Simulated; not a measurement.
# AgF11CuZr2, PBEsol: a self-consistent calculation at fixed positions

Program: an electronic-structure code (development build), plane waves with its own PAW datasets. The cell is a known structure type with other elements put in, at an estimated volume. It was generated, and needn't be a real material.

## Input

Lengths are in Å, energies in eV and positions fractional. Keys for the starting density, mixing and convergence are left out.

```yaml
crystal:
  lattice:
    - [4.697576, 3.512005, 0.0]
    - [4.697576, -3.512005, 0.0]
    - [3.402641, 0.0, -7.060712]
  atoms:
    - { symbol: Ag, position: [0.0, 0.0, 0.0] }
    - { symbol: F, position: [0.233, 0.8, 0.6902] }
    - { symbol: F, position: [0.2, 0.767, 0.3098] }
    - { symbol: F, position: [0.767, 0.2, 0.3098] }
    - { symbol: F, position: [0.8, 0.233, 0.6902] }
    - { symbol: Cu, position: [0.0, 0.0, 0.5] }
    - { symbol: F, position: [0.2777, 0.2777, 0.8882] }
    - { symbol: F, position: [0.7223, 0.7223, 0.1118] }
    - { symbol: F, position: [0.3369, 0.6631, 0.0] }
    - { symbol: F, position: [0.6631, 0.3369, 0.0] }
    - { symbol: Zr, position: [0.5068, 0.5068, 0.7637] }
    - { symbol: Zr, position: [0.4932, 0.4932, 0.2363] }
    - { symbol: F, position: [0.2556, 0.2556, 0.3457] }
    - { symbol: F, position: [0.7444, 0.7444, 0.6543] }
    - { symbol: F, position: [0.5, 0.5, 0.5] }
kpoints:
  mp_grid: { grid: [4, 4, 3], shift: [0.0, 0.0, 0.5] }
magnetization:
  spin_polarized: false
scf:
  occupations: { method: fermi_dirac }
  lower_state_search: "off"
hamiltonian:
  pseudopotentials: { kind: paw }
  xc: pbesol
basis:
  ecutwfc: 420
```

## Result

- Free energy: -31185.3477 eV per cell, -2079.0232 eV per atom (its zero depends on the PAW datasets)
- Energy extrapolated to zero smearing: -31185.2239 eV per cell
- Valence electrons: 139
- k-points at the start of the run: 17
- Spin: not polarised

Electrons near each atom are the smooth valence density's integral over a sphere (radii in Å: Ag 1.40, F 0.96, Cu 1.40, Zr 1.40). The spheres may overlap, only waves up to 11 Å⁻¹ are summed, and the values aren't ionic charges.

| Atom | Electrons |
|---|---|
| Ag 1 | 17.68 |
| F 2 | 6.69 |
| F 3 | 6.69 |
| F 4 | 6.69 |
| F 5 | 6.69 |
| Cu 6 | 17.99 |
| F 7 | 6.72 |
| F 8 | 6.72 |
| F 9 | 6.74 |
| F 10 | 6.74 |
| Zr 11 | 10.42 |
| Zr 12 | 10.42 |
| F 13 | 6.70 |
| F 14 | 6.70 |
| F 15 | 6.75 |

Long-wave Fourier components of the smooth valence density, as its integral over the cell times exp(-iG·r), in electrons:

| h k l | d, Å | Re | Im |
|---|---|---|---|
| 0 0 1 | 7.061 | 0.77 | 0.00 |
| 0 1 0 | 5.405 | 4.91 | 0.00 |
| 1 0 0 | 5.405 | 4.91 | 0.00 |
| 0 1 1 | 5.015 | -8.55 | 0.00 |
| 1 0 1 | 5.015 | -8.55 | 0.00 |
| 1 1 0 | 4.232 | 65.6 | 0.00 |
| 0 1 -1 | 3.812 | -3.44 | 0.00 |
| 1 0 -1 | 3.812 | -3.44 | 0.00 |
| 1 1 2 | 3.582 | 11.2 | 0.00 |
| 0 0 2 | 3.530 | 13.9 | 0.00 |
| 1 -1 0 | 3.512 | 45.1 | 0.00 |
| 0 1 2 | 3.422 | 47.9 | 0.00 |
| 1 0 2 | 3.422 | 47.9 | 0.00 |
| 1 -1 1 | 3.144 | -1.54 | 0.00 |

This state isn't known to be the ground state.
